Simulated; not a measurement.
# AuO, a composed functional: a self-consistent calculation at fixed positions

Program: an electronic-structure code (development build), plane waves with its own PAW datasets. The system is an isolated atom, molecule or cluster in a periodic box.

## Input

Lengths are in Å, energies in eV and positions fractional. Keys for the starting density, mixing and convergence are left out.

```yaml
crystal:
  lattice:
    - [9.704997, 0.0, 0.0]
    - [0.0, 13.554026, 0.0]
    - [0.0, 0.0, 11.761093]
  atoms:
    - { symbol: Au, position: [0.633825, 0.875928, 0.792287] }
    - { symbol: O, position: [0.590135, 0.727964, 0.735251] }
kpoints:
  mp_grid: { grid: [1, 1, 1], shift: [0.0, 0.0, 0.0] }
magnetization:
  spin_polarized: false
scf:
  occupations: { method: fermi_dirac }
  lower_state_search: "off"
hamiltonian:
  pseudopotentials: { kind: paw }
  xc:
    exchange: { pbe: { weight: 1.0, kappa: 0.836, mu: 0.1135 } }
    correlation: { pbe: { weight: 1.0, beta: 0.0405 } }
basis:
  ecutwfc: 420
```

## Result

- Free energy: -13548.3685 eV per cell, -6774.1843 eV per atom (its zero depends on the PAW datasets)
- Energy extrapolated to zero smearing: -13548.2557 eV per cell
- Valence electrons: 25
- k-points at the start of the run: 1
- Spin: not polarised

Electrons near each atom are the smooth valence density's integral over a sphere (radii in Å: Au 1.40, O 0.95). The spheres may overlap, only waves up to 11 Å⁻¹ are summed, and the values aren't ionic charges.

| Atom | Electrons |
|---|---|
| Au 1 | 17.53 |
| O 2 | 5.20 |

Long-wave Fourier components of the smooth valence density, as its integral over the cell times exp(-iG·r), in electrons:

| h k l | d, Å | Re | Im |
|---|---|---|---|
| 0 1 0 | 13.554 | 12.1 | 19.0 |
| 0 0 1 | 11.761 | 4.16 | 23.5 |
| 1 0 0 | 9.705 | -17.0 | 16.5 |
| 0 1 1 | 8.883 | -14.6 | 14.0 |
| 0 1 -1 | 8.883 | 21.3 | -8.54 |
| 1 1 0 | 7.891 | -19.8 | -4.39 |
| 1 -1 0 | 7.891 | 4.73 | 21.8 |
| 1 0 1 | 7.486 | -18.1 | -13.0 |
| 1 0 -1 | 7.486 | 13.0 | 19.1 |
| 0 2 0 | 6.777 | -5.49 | 15.4 |
| 1 1 1 | 6.553 | 0.11 | -17.9 |
| 1 1 -1 | 6.553 | -8.45 | 19.3 |
| 1 -1 1 | 6.553 | -20.7 | 8.52 |
| 1 -1 -1 | 6.553 | 20.5 | -0.57 |

This state isn't known to be the ground state.
